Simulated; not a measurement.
# Cl2O8Cu4As2, r2SCAN: a self-consistent calculation at fixed positions

Program: an electronic-structure code (development build), plane waves with its own PAW datasets. The cell is strained, with displaced atoms. It was generated, and needn't be a real material.

## Input

Lengths are in Å, energies in eV and positions fractional. Keys for the starting density, mixing and convergence are left out.

```yaml
crystal:
  lattice:
    - [6.875803, -0.185955, -0.092016]
    - [-0.178167, 6.706711, -0.065895]
    - [-0.162262, -0.046679, 4.825694]
  atoms:
    - { symbol: Cl, position: [0.242121, 0.244565, 0.839319] }
    - { symbol: Cl, position: [0.763721, 0.753468, 0.168127] }
    - { symbol: O, position: [0.192446, 0.546846, 0.309777] }
    - { symbol: O, position: [0.805067, 0.046222, 0.684113] }
    - { symbol: O, position: [0.797303, 0.452809, 0.690844] }
    - { symbol: O, position: [0.199018, 0.952133, 0.322776] }
    - { symbol: Cu, position: [0.992491, 0.004694, 0.001859] }
    - { symbol: Cu, position: [0.004183, 0.498193, 0.995123] }
    - { symbol: O, position: [0.440997, 0.745344, 0.661157] }
    - { symbol: O, position: [0.548854, 0.248954, 0.332202] }
    - { symbol: O, position: [0.062853, 0.750843, 0.754494] }
    - { symbol: O, position: [0.943798, 0.260606, 0.246118] }
    - { symbol: Cu, position: [0.265677, 0.248102, 0.341079] }
    - { symbol: Cu, position: [0.723203, 0.755813, 0.636981] }
    - { symbol: As, position: [0.251121, 0.74922, 0.50503] }
    - { symbol: As, position: [0.741614, 0.252651, 0.489946] }
kpoints:
  mp_grid: { grid: [3, 3, 4], shift: [0.0, 0.5, 0.5] }
magnetization:
  spin_polarized: false
scf:
  occupations: { method: fermi_dirac, width: 0.1097 }
  lower_state_search: "off"
hamiltonian:
  pseudopotentials: { kind: paw }
  xc: r2scan
basis:
  ecutwfc: 500
```

## Result

- Free energy: -42961.5315 eV per cell, -2685.0957 eV per atom (its zero depends on the PAW datasets)
- Energy extrapolated to zero smearing: -42961.2812 eV per cell
- Valence electrons: 168
- k-points at the start of the run: 18
- Spin: not polarised

Electrons near each atom are the smooth valence density's integral over a sphere (radii in Å: Cl 1.28, O 0.95, Cu 1.40, As 1.40). The spheres may overlap, only waves up to 11 Å⁻¹ are summed, and the values aren't ionic charges.

| Atom | Electrons |
|---|---|
| Cl 1 | 6.30 |
| Cl 2 | 6.30 |
| O 3 | 5.85 |
| O 4 | 5.77 |
| O 5 | 5.83 |
| O 6 | 5.82 |
| Cu 7 | 18.52 |
| Cu 8 | 18.65 |
| O 9 | 6.10 |
| O 10 | 6.05 |
| O 11 | 5.69 |
| O 12 | 5.67 |
| Cu 13 | 18.61 |
| Cu 14 | 18.59 |
| As 15 | 17.55 |
| As 16 | 17.09 |

Long-wave Fourier components of the smooth valence density, as its integral over the cell times exp(-iG·r), in electrons:

| h k l | d, Å | Re | Im |
|---|---|---|---|
| 1 0 0 | 6.861 | 38.1 | -0.34 |
| 0 1 0 | 6.698 | 0.45 | -0.65 |
| 1 -1 0 | 4.929 | 5.70 | 2.19 |
| 0 0 1 | 4.822 | -19.1 | -1.57 |
| 1 1 0 | 4.668 | -6.12 | 0.23 |
| 1 0 -1 | 4.037 | 65.4 | -0.54 |
| 0 1 -1 | 3.953 | 31.4 | -2.84 |
| 0 1 1 | 3.875 | -32.5 | -2.90 |
| 1 0 1 | 3.860 | 10.5 | -1.64 |
| 1 -1 -1 | 3.480 | 15.5 | 2.62 |
| 1 1 -1 | 3.436 | -15.1 | -0.69 |
| 2 0 0 | 3.431 | -28.6 | -2.19 |
| 1 -1 1 | 3.415 | 5.92 | -0.17 |
| 0 2 0 | 3.349 | -31.9 | 0.80 |

This state isn't known to be the ground state.
